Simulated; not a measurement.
# TeO2Cl2, ωPBEh: a self-consistent calculation at fixed positions

Program: an electronic-structure code (development build), plane waves with its own PAW datasets. The system is an isolated atom, molecule or cluster in a periodic box.

## Input

Lengths are in Å, energies in eV and positions fractional. Keys for the starting density, mixing and convergence are left out.

```yaml
crystal:
  lattice:
    - [14.075967, 0.0, 0.0]
    - [0.0, 14.888301, 0.0]
    - [0.0, 0.0, 15.070363]
  atoms:
    - { symbol: Te, position: [0.519257136, 0.47813559, 0.518259865] }
    - { symbol: O, position: [0.586956313, 0.390507242, 0.494156187] }
    - { symbol: O, position: [0.476537672, 0.422867122, 0.614210404] }
    - { symbol: Cl, position: [0.413043687, 0.609492758, 0.559426951] }
    - { symbol: Cl, position: [0.576992267, 0.552078533, 0.385789596] }
kpoints:
  mp_grid: { grid: [1, 1, 1], shift: [0, 0, 0] }
magnetization:
  spin_polarized: false
scf:
  occupations: { method: fermi_dirac, width: 0.0419 }
hamiltonian:
  pseudopotentials: { kind: paw }
  xc: wpbeh
basis:
  ecutwfc: 420
```

## Result

- Free energy: -10270.5418 eV per cell, -2054.1084 eV per atom (its zero depends on the PAW datasets)
- Valence electrons: 42
- k-points at the start of the run: 1
- Spin: not polarised

Electrons near each atom are the smooth valence density's integral over a sphere (radii in Å: Te 1.40, O 0.95, Cl 1.28). The spheres may overlap, only waves up to 11 Å⁻¹ are summed, and the values aren't ionic charges.

| Atom | Electrons |
|---|---|
| Te 1 | 15.23 |
| O 2 | 5.81 |
| O 3 | 5.65 |
| Cl 4 | 6.07 |
| Cl 5 | 6.12 |

Long-wave Fourier components of the smooth valence density, as its integral over the cell times exp(-iG·r), in electrons:

| h k l | d, Å | Re | Im |
|---|---|---|---|
| 0 0 1 | 15.070 | -37.2 | 3.57 |
| 0 1 0 | 14.888 | -36.8 | -2.30 |
| 1 0 0 | 14.076 | -38.1 | 3.70 |
| 0 1 1 | 10.591 | 34.5 | -0.36 |
| 0 1 -1 | 10.591 | 30.7 | 5.20 |
| 1 0 1 | 10.287 | 37.6 | -7.00 |
| 1 0 -1 | 10.287 | 29.9 | 0.31 |
| 1 1 0 | 10.228 | 36.6 | -1.02 |
| 1 -1 0 | 10.228 | 30.4 | -6.17 |
| 1 1 1 | 8.463 | -38.1 | 4.61 |
| 1 1 -1 | 8.463 | -27.8 | -3.35 |
| 1 -1 1 | 8.463 | -27.9 | 7.66 |
| 1 -1 -1 | 8.463 | -25.1 | 3.91 |
| 0 0 2 | 7.535 | 25.7 | -6.60 |

This state isn't known to be the ground state.
